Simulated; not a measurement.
# SnMn3Pd, HSE06: a self-consistent calculation at fixed positions

Program: an electronic-structure code (development build), plane waves with its own PAW datasets. The cell is a known structure type with other elements put in, at an estimated volume. It was generated, and needn't be a real material.

## Input

Lengths are in Å, energies in eV and positions fractional. Keys for the starting density, mixing and convergence are left out.

```yaml
crystal:
  lattice:
    - [4.17077, 0.0, 0.0]
    - [0.0, 4.17077, 0.0]
    - [0.0, 0.0, 4.17077]
  atoms:
    - { symbol: Sn, position: [0.0, 0.0, 0.0] }
    - { symbol: Mn, position: [0.0, 0.5, 0.5] }
    - { symbol: Mn, position: [0.5, 0.0, 0.5] }
    - { symbol: Mn, position: [0.5, 0.5, 0.0] }
    - { symbol: Pd, position: [0.5, 0.5, 0.5] }
kpoints:
  mp_grid: { grid: [3, 3, 3], shift: [0, 0, 0] }
magnetization:
  spin_polarized: false
scf:
  occupations: { method: fermi_dirac }
hamiltonian:
  pseudopotentials: { kind: paw }
  xc: hse06
basis:
  ecutwfc: 420
```

## Result

The hybrid ran on the mesh above. Its free energy and density were then corrected to a 4×4×4 mesh, by adding the change that a PBE run showed between the two meshes.

- Free energy: -24681.0847 eV per cell, -4936.2169 eV per atom (its zero depends on the PAW datasets)
- Valence electrons: 77
- k-points at the start of the run: 4
- Spin: not polarised

Electrons near each atom are the smooth valence density's integral over a sphere (radii in Å: Sn 1.40, Mn 1.40, Pd 1.40). The spheres may overlap, only waves up to 11 Å⁻¹ are summed, and the values aren't ionic charges.

| Atom | Electrons |
|---|---|
| Sn 1 | 12.20 |
| Mn 2 | 15.39 |
| Mn 3 | 15.39 |
| Mn 4 | 15.39 |
| Pd 5 | 19.32 |

Long-wave Fourier components of the smooth valence density, as its integral over the cell times exp(-iG·r), in electrons:

| h k l | d, Å | Re | Im |
|---|---|---|---|
| 0 0 1 | 4.171 | -16.1 | 0.00 |
| 0 1 0 | 4.171 | -16.1 | 0.00 |
| 1 0 0 | 4.171 | -16.1 | 0.00 |
| 0 1 1 | 2.949 | 9.10 | 0.00 |
| 0 1 -1 | 2.949 | 9.10 | 0.00 |
| 1 0 1 | 2.949 | 9.10 | 0.00 |
| 1 0 -1 | 2.949 | 9.10 | 0.00 |
| 1 1 0 | 2.949 | 9.10 | 0.00 |
| 1 -1 0 | 2.949 | 9.10 | 0.00 |
| 1 1 1 | 2.408 | 23.8 | 0.00 |
| 1 1 -1 | 2.408 | 23.8 | 0.00 |
| 1 -1 1 | 2.408 | 23.8 | 0.00 |
| 1 -1 -1 | 2.408 | 23.8 | 0.00 |
| 0 0 2 | 2.085 | 36.7 | 0.00 |

This state isn't known to be the ground state.
